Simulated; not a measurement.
# TaBi2O4Br, a composed functional: a self-consistent calculation at fixed positions

Program: an electronic-structure code (development build), plane waves with its own PAW datasets. The cell is a known structure type with other elements put in, then strained and with its atoms displaced. It was generated, and needn't be a real material.

## Input

Lengths are in Å, energies in eV and positions fractional. Keys for the starting density, mixing and convergence are left out.

```yaml
crystal:
  lattice:
    - [3.927314, 0.013081, -0.033182]
    - [0.013081, 3.83336, -0.0225]
    - [-0.077887, -0.052815, 9.08731]
  atoms:
    - { symbol: Ta, position: [0.999012, 0.01273, 0.999694] }
    - { symbol: Bi, position: [0.490164, 0.484214, 0.72821] }
    - { symbol: Bi, position: [0.49892, 0.498514, 0.279771] }
    - { symbol: O, position: [0.493451, 0.003657, 0.8403] }
    - { symbol: O, position: [0.004568, 0.500342, 0.838658] }
    - { symbol: O, position: [0.500462, 0.01332, 0.167737] }
    - { symbol: O, position: [0.983041, 0.513402, 0.163455] }
    - { symbol: Br, position: [0.996845, 0.998387, 0.498747] }
kpoints:
  mp_grid: { grid: [5, 5, 2], shift: [0.0, 0.5, 0.0] }
magnetization:
  spin_polarized: false
scf:
  occupations: { method: cold, width: 0.091 }
  lower_state_search: "off"
hamiltonian:
  pseudopotentials: { kind: paw }
  xc: { exchange: r2scan, correlation: pbe }
basis:
  ecutwfc: 500
```

## Result

- Free energy: -39827.4953 eV per cell, -4978.4369 eV per atom (its zero depends on the PAW datasets)
- Energy extrapolated to zero smearing: -39827.4951 eV per cell
- Valence electrons: 74
- k-points at the start of the run: 26
- Spin: not polarised

Electrons near each atom are the smooth valence density's integral over a sphere (radii in Å: Ta 1.40, Bi 1.40, O 0.95, Br 1.40). The spheres may overlap, only waves up to 11 Å⁻¹ are summed, and the values aren't ionic charges.

| Atom | Electrons |
|---|---|
| Ta 1 | 10.61 |
| Bi 2 | 12.79 |
| Bi 3 | 12.77 |
| O 4 | 5.74 |
| O 5 | 5.72 |
| O 6 | 5.73 |
| O 7 | 5.70 |
| Br 8 | 6.14 |

Long-wave Fourier components of the smooth valence density, as its integral over the cell times exp(-iG·r), in electrons:

| h k l | d, Å | Re | Im |
|---|---|---|---|
| 0 0 1 | 9.086 | 13.1 | -0.13 |
| 0 0 2 | 4.543 | -16.2 | 1.43 |
| 1 0 0 | 3.927 | -7.19 | -0.34 |
| 0 1 0 | 3.833 | -7.12 | -1.74 |
| 1 0 -1 | 3.627 | 5.78 | 0.11 |
| 1 0 1 | 3.583 | 8.22 | 0.21 |
| 0 1 -1 | 3.546 | 5.87 | -0.42 |
| 0 1 1 | 3.517 | 7.63 | -0.71 |
| 0 0 3 | 3.029 | -6.91 | 0.27 |
| 1 0 -2 | 2.996 | 23.6 | 1.32 |
| 0 1 -2 | 2.946 | 23.5 | 0.86 |
| 1 0 2 | 2.946 | 24.3 | -0.29 |
| 0 1 2 | 2.913 | 23.0 | -0.16 |
| 1 1 0 | 2.752 | 5.40 | 1.21 |

This state isn't known to be the ground state.
